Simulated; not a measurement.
# O8W2Mn2, revPBE +U: a self-consistent calculation at fixed positions

Program: an electronic-structure code (development build), plane waves with its own PAW datasets. The cell matches entry 8103676 of the Crystallography Open Database, at 1.018 times its volume per atom.

## Input

Lengths are in Å, energies in eV and positions fractional. Keys for the starting density, mixing and convergence are left out.

```yaml
crystal:
  lattice:
    - [4.85234694, 0.0, 0.0]
    - [0.0, 5.78443049, 0.0]
    - [-0.10336813, 0.0, 5.01856481]
  atoms:
    - { symbol: O, position: [0.2524, 0.3707, 0.3918], spin: 0.0 }
    - { symbol: O, position: [0.7476, 0.3707, 0.1082], spin: 0.0 }
    - { symbol: O, position: [0.7476, 0.6293, 0.6082], spin: 0.0 }
    - { symbol: O, position: [0.2524, 0.6293, 0.8918], spin: 0.0 }
    - { symbol: O, position: [0.2132, 0.1026, 0.9394], spin: 0.0 }
    - { symbol: O, position: [0.7868, 0.1026, 0.5606], spin: 0.0 }
    - { symbol: O, position: [0.7868, 0.8974, 0.0606], spin: 0.0 }
    - { symbol: O, position: [0.2132, 0.8974, 0.4394], spin: 0.0 }
    - { symbol: W, position: [0.0, 0.1853, 0.25], spin: 1.0 }
    - { symbol: W, position: [0.0, 0.8147, 0.75], spin: 1.0 }
    - { symbol: Mn, position: [0.5, 0.6866, 0.25], spin: -4.5 }
    - { symbol: Mn, position: [0.5, 0.3134, 0.75], spin: 4.5 }
kpoints:
  mp_grid: { grid: [4, 3, 4], shift: [0.5, 0.5, 0.0] }
magnetization:
  spin_polarized: true
scf:
  occupations: { method: fermi_dirac }
hamiltonian:
  pseudopotentials: { kind: paw }
  xc: revpbe
  hubbard:
    projectors: all-electron-ortho-atomic
    sites: [{ species: Mn, l: d, u: 6.21, j: 0.77 }]
basis:
  ecutwfc: 420
```

## Result

- Free energy: -33143.9262 eV per cell, -2761.9939 eV per atom (its zero depends on the PAW datasets)
- Energy extrapolated to zero smearing: -33143.9262 eV per cell
- Valence electrons: 106
- k-points at the start of the run: 16
- Spin: collinear
- Total spin moment of the cell: about 0.0 μB

Electrons near each atom are the smooth valence density's integral over a sphere (radii in Å: O 0.95, W 1.40, Mn 1.40). The spheres may overlap, only waves up to 11 Å⁻¹ are summed, and the values aren't ionic charges. The spin moments are the program's own, from other spheres that don't overlap.

| Atom | Electrons | Spin moment, μB |
|---|---|---|
| O 1 | 5.82 | 0.00 |
| O 2 | 5.82 | 0.00 |
| O 3 | 5.82 | 0.00 |
| O 4 | 5.82 | 0.00 |
| O 5 | 5.78 | 0.00 |
| O 6 | 5.78 | 0.00 |
| O 7 | 5.78 | 0.00 |
| O 8 | 5.78 | 0.00 |
| W 9 | 13.61 | 0.01 |
| W 10 | 13.61 | -0.01 |
| Mn 11 | 14.04 | -4.18 |
| Mn 12 | 14.04 | 4.18 |

Long-wave Fourier components of the smooth valence density, as its integral over the cell times exp(-iG·r), in electrons:

| h k l | d, Å | Re | Im |
|---|---|---|---|
| 0 1 0 | 5.784 | 1.24 | 0.00 |
| 1 0 0 | 4.851 | 0.19 | 0.00 |
| 0 1 1 | 3.791 | 0.36 | 0.00 |
| 0 1 -1 | 3.791 | -0.36 | 0.00 |
| 1 1 0 | 3.717 | 19.5 | 0.00 |
| 1 -1 0 | 3.717 | 19.5 | 0.00 |
| 1 1 -1 | 3.010 | 31.4 | 0.00 |
| 1 -1 -1 | 3.010 | -31.4 | 0.00 |
| 1 1 1 | 2.965 | -30.3 | 0.00 |
| 1 -1 1 | 2.965 | 30.3 | 0.00 |
| 0 2 0 | 2.892 | -19.7 | 0.00 |
| 0 0 2 | 2.509 | -15.2 | 0.00 |
| 0 2 1 | 2.506 | -6.01 | 0.00 |
| 0 2 -1 | 2.506 | 6.01 | 0.00 |

This state isn't known to be the ground state.
